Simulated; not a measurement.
# Ge6Gd6Ti6, PBE: a self-consistent calculation at fixed positions

Program: an electronic-structure code (development build), plane waves with its own PAW datasets. The cell is a slab in vacuum. It was generated, and needn't be a real material.

## Input

Lengths are in Å, energies in eV and positions fractional. Keys for the starting density, mixing and convergence are left out.

```yaml
crystal:
  lattice:
    - [3.9994, 0.0, 0.0]
    - [1.950653, -7.795337, 0.0]
    - [0.0, 0.0, 20.33684]
  atoms:
    - { symbol: Ge, position: [0.131925, 0.774031, 0.031892] }
    - { symbol: Ge, position: [0.008815, 0.925407, 0.237647] }
    - { symbol: Ge, position: [0.010868, 0.029473, 0.42018] }
    - { symbol: Ge, position: [0.804151, 0.368785, 0.184877] }
    - { symbol: Ge, position: [0.743473, 0.490345, 0.375399] }
    - { symbol: Ge, position: [0.675858, 0.622967, 0.56279] }
    - { symbol: Gd, position: [0.269317, 0.413226, 0.071098] }
    - { symbol: Gd, position: [0.238145, 0.528939, 0.265592] }
    - { symbol: Gd, position: [0.221554, 0.650209, 0.46345] }
    - { symbol: Gd, position: [0.620808, 0.760859, 0.141825] }
    - { symbol: Gd, position: [0.582667, 0.890194, 0.332894] }
    - { symbol: Gd, position: [0.518338, 0.016509, 0.519714] }
    - { symbol: Ti, position: [0.480856, 0.023652, 0.01334] }
    - { symbol: Ti, position: [0.403562, 0.1453, 0.213093] }
    - { symbol: Ti, position: [0.35702, 0.26155, 0.388118] }
    - { symbol: Ti, position: [0.994506, 0.092993, 0.107131] }
    - { symbol: Ti, position: [0.940759, 0.196725, 0.291751] }
    - { symbol: Ti, position: [0.816446, 0.340051, 0.481113] }
kpoints:
  mp_grid: { grid: [5, 3, 1], shift: [0.5, 0.0, 0.0] }
magnetization:
  spin_polarized: false
scf:
  occupations: { method: fermi_dirac }
  lower_state_search: "off"
hamiltonian:
  pseudopotentials: { kind: paw }
  xc: pbe
basis:
  ecutwfc: 420
```

## Result

- Free energy: -96722.1484 eV per cell, -5373.4527 eV per atom (its zero depends on the PAW datasets)
- Energy extrapolated to zero smearing: -96719.5311 eV per cell
- Valence electrons: 264
- k-points at the start of the run: 8
- Spin: not polarised

Electrons near each atom are the smooth valence density's integral over a sphere (radii in Å: Ge 1.40, Gd 1.40, Ti 1.40). The spheres may overlap, only waves up to 11 Å⁻¹ are summed, and the values aren't ionic charges.

| Atom | Electrons |
|---|---|
| Ge 1 | 12.91 |
| Ge 2 | 13.37 |
| Ge 3 | 13.25 |
| Ge 4 | 13.28 |
| Ge 5 | 13.26 |
| Ge 6 | 12.77 |
| Gd 7 | 15.87 |
| Gd 8 | 15.94 |
| Gd 9 | 15.98 |
| Gd 10 | 15.88 |
| Gd 11 | 16.00 |
| Gd 12 | 15.88 |
| Ti 13 | 10.62 |
| Ti 14 | 11.11 |
| Ti 15 | 11.00 |
| Ti 16 | 10.80 |
| Ti 17 | 11.23 |
| Ti 18 | 10.91 |

Long-wave Fourier components of the smooth valence density, as its integral over the cell times exp(-iG·r), in electrons:

| h k l | d, Å | Re | Im |
|---|---|---|---|
| 0 0 1 | 20.337 | -33.0 | -137 |
| 0 0 2 | 10.168 | 26.7 | -8.87 |
| 0 1 0 | 7.795 | 9.06 | 0.99 |
| 0 1 1 | 7.279 | -4.35 | -4.23 |
| 0 1 -1 | 7.279 | 19.9 | 7.19 |
| 0 0 3 | 6.779 | -16.4 | -21.8 |
| 0 1 2 | 6.187 | 11.3 | 17.4 |
| 0 1 -2 | 6.187 | -7.93 | 10.4 |
| 0 1 3 | 5.115 | 0.41 | 6.66 |
| 0 1 -3 | 5.115 | 11.8 | -0.03 |
| 0 0 4 | 5.084 | 24.1 | -16.1 |
| 0 1 4 | 4.258 | 26.4 | 4.34 |
| 0 1 -4 | 4.258 | -1.28 | 3.65 |
| 0 0 5 | 4.067 | 1.28 | -15.3 |

This state isn't known to be the ground state.
